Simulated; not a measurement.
# NiTb3, a composed functional: a self-consistent calculation at fixed positions

Program: an electronic-structure code (development build), plane waves with its own PAW datasets. The system is an isolated atom, molecule or cluster in a periodic box.

## Input

Lengths are in Å, energies in eV and positions fractional. Keys for the starting density, mixing and convergence are left out.

```yaml
crystal:
  lattice:
    - [14.015702, 0.0, 0.0]
    - [0.0, 14.015702, 0.0]
    - [0.0, 0.0, 14.015702]
  atoms:
    - { symbol: Ni, position: [0.5, 0.5, 0.5] }
    - { symbol: Tb, position: [0.38941135, 0.61058865, 0.38941135] }
    - { symbol: Tb, position: [0.38941135, 0.38941135, 0.61058865] }
    - { symbol: Tb, position: [0.61058865, 0.61058865, 0.61058865] }
kpoints:
  mp_grid: { grid: [1, 1, 1], shift: [0.0, 0.0, 0.0] }
magnetization:
  spin_polarized: false
scf:
  occupations: { method: methfessel_paxton, width: 0.0314 }
  lower_state_search: standard
hamiltonian:
  pseudopotentials: { kind: paw }
  xc: { exchange: r2scan, correlation: pbe }
basis:
  ecutwfc: 500
```

## Result

- Free energy: -35684.9940 eV per cell, -8921.2485 eV per atom (its zero depends on the PAW datasets)
- Energy extrapolated to zero smearing: -35684.9947 eV per cell
- Valence electrons: 75
- k-points at the start of the run: 1
- Spin: not polarised

Electrons near each atom are the smooth valence density's integral over a sphere (radii in Å: Ni 1.38, Tb 1.40). The spheres may overlap, only waves up to 11 Å⁻¹ are summed, and the values aren't ionic charges.

| Atom | Electrons |
|---|---|
| Ni 1 | 17.46 |
| Tb 2 | 16.68 |
| Tb 3 | 16.68 |
| Tb 4 | 16.68 |

Long-wave Fourier components of the smooth valence density, as its integral over the cell times exp(-iG·r), in electrons:

| h k l | d, Å | Re | Im |
|---|---|---|---|
| 0 0 1 | 14.016 | -60.2 | 11.7 |
| 0 1 0 | 14.016 | -60.2 | 11.7 |
| 1 0 0 | 14.016 | -60.2 | -11.7 |
| 0 1 1 | 9.911 | 56.4 | -17.5 |
| 0 1 -1 | 9.911 | 41.9 | 0.00 |
| 1 0 1 | 9.911 | 41.9 | 0.00 |
| 1 0 -1 | 9.911 | 56.4 | 17.5 |
| 1 1 0 | 9.911 | 41.9 | 0.00 |
| 1 -1 0 | 9.911 | 56.4 | 17.5 |
| 1 1 1 | 8.092 | -35.6 | -6.89 |
| 1 1 -1 | 8.092 | -35.6 | 6.89 |
| 1 -1 1 | 8.092 | -35.6 | 6.89 |
| 1 -1 -1 | 8.092 | -57.1 | -33.2 |
| 0 0 2 | 7.008 | 26.4 | -16.4 |

This state isn't known to be the ground state.
